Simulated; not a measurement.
# V6P2, PBE: a self-consistent calculation at fixed positions

Program: an electronic-structure code (development build), plane waves with its own PAW datasets. The cell is a known structure type with other elements put in, at an estimated volume. It was generated, and needn't be a real material.

## Input

Lengths are in Å, energies in eV and positions fractional. Keys for the starting density, mixing and convergence are left out.

```yaml
crystal:
  lattice:
    - [4.813096, 0.0, 0.0]
    - [0.0, 4.813096, 0.0]
    - [0.0, 0.0, 4.813096]
  atoms:
    - { symbol: V, position: [0.25, 0.0, 0.5] }
    - { symbol: V, position: [0.5, 0.75, 0.0] }
    - { symbol: V, position: [0.75, 0.0, 0.5] }
    - { symbol: V, position: [0.5, 0.25, 0.0] }
    - { symbol: V, position: [0.0, 0.5, 0.75] }
    - { symbol: V, position: [0.0, 0.5, 0.25] }
    - { symbol: P, position: [0.0, 0.0, 0.0] }
    - { symbol: P, position: [0.5, 0.5, 0.5] }
kpoints:
  mp_grid: { grid: [4, 4, 4], shift: [0.5, 0.5, 0.5] }
magnetization:
  spin_polarized: false
scf:
  occupations: { method: fermi_dirac }
  lower_state_search: "off"
hamiltonian:
  pseudopotentials: { kind: paw }
  xc: pbe
basis:
  ecutwfc: 420
```

## Result

- Free energy: -18990.2597 eV per cell, -2373.7825 eV per atom (its zero depends on the PAW datasets)
- Energy extrapolated to zero smearing: -18990.1633 eV per cell
- Valence electrons: 88
- k-points at the start of the run: 4
- Spin: not polarised

Electrons near each atom are the smooth valence density's integral over a sphere (radii in Å: V 1.40, P 1.39). The spheres may overlap, only waves up to 11 Å⁻¹ are summed, and the values aren't ionic charges.

| Atom | Electrons |
|---|---|
| V 1 | 12.39 |
| V 2 | 12.39 |
| V 3 | 12.39 |
| V 4 | 12.39 |
| V 5 | 12.39 |
| V 6 | 12.39 |
| P 7 | 4.72 |
| P 8 | 4.72 |

Long-wave Fourier components of the smooth valence density, as the integral over the cell of the density times exp(-iG·r), in electrons:

| h k l | d, Å | Re | Im |
|---|---|---|---|
| 0 1 1 | 3.403 | -13.8 | 0.00 |
| 0 1 -1 | 3.403 | -13.8 | 0.00 |
| 1 0 1 | 3.403 | -13.8 | 0.00 |
| 1 0 -1 | 3.403 | -13.8 | 0.00 |
| 1 1 0 | 3.403 | -13.8 | 0.00 |
| 1 -1 0 | 3.403 | -13.8 | 0.00 |
| 0 0 2 | 2.406 | 15.8 | 0.00 |
| 0 2 0 | 2.406 | 15.8 | 0.00 |
| 2 0 0 | 2.406 | 15.8 | 0.00 |
| 0 1 2 | 2.152 | 24.6 | 0.00 |
| 0 1 -2 | 2.152 | 24.6 | 0.00 |
| 0 2 1 | 2.152 | -24.6 | 0.00 |
| 0 2 -1 | 2.152 | -24.6 | 0.00 |
| 1 0 2 | 2.152 | -24.6 | 0.00 |

This state isn't known to be the ground state.
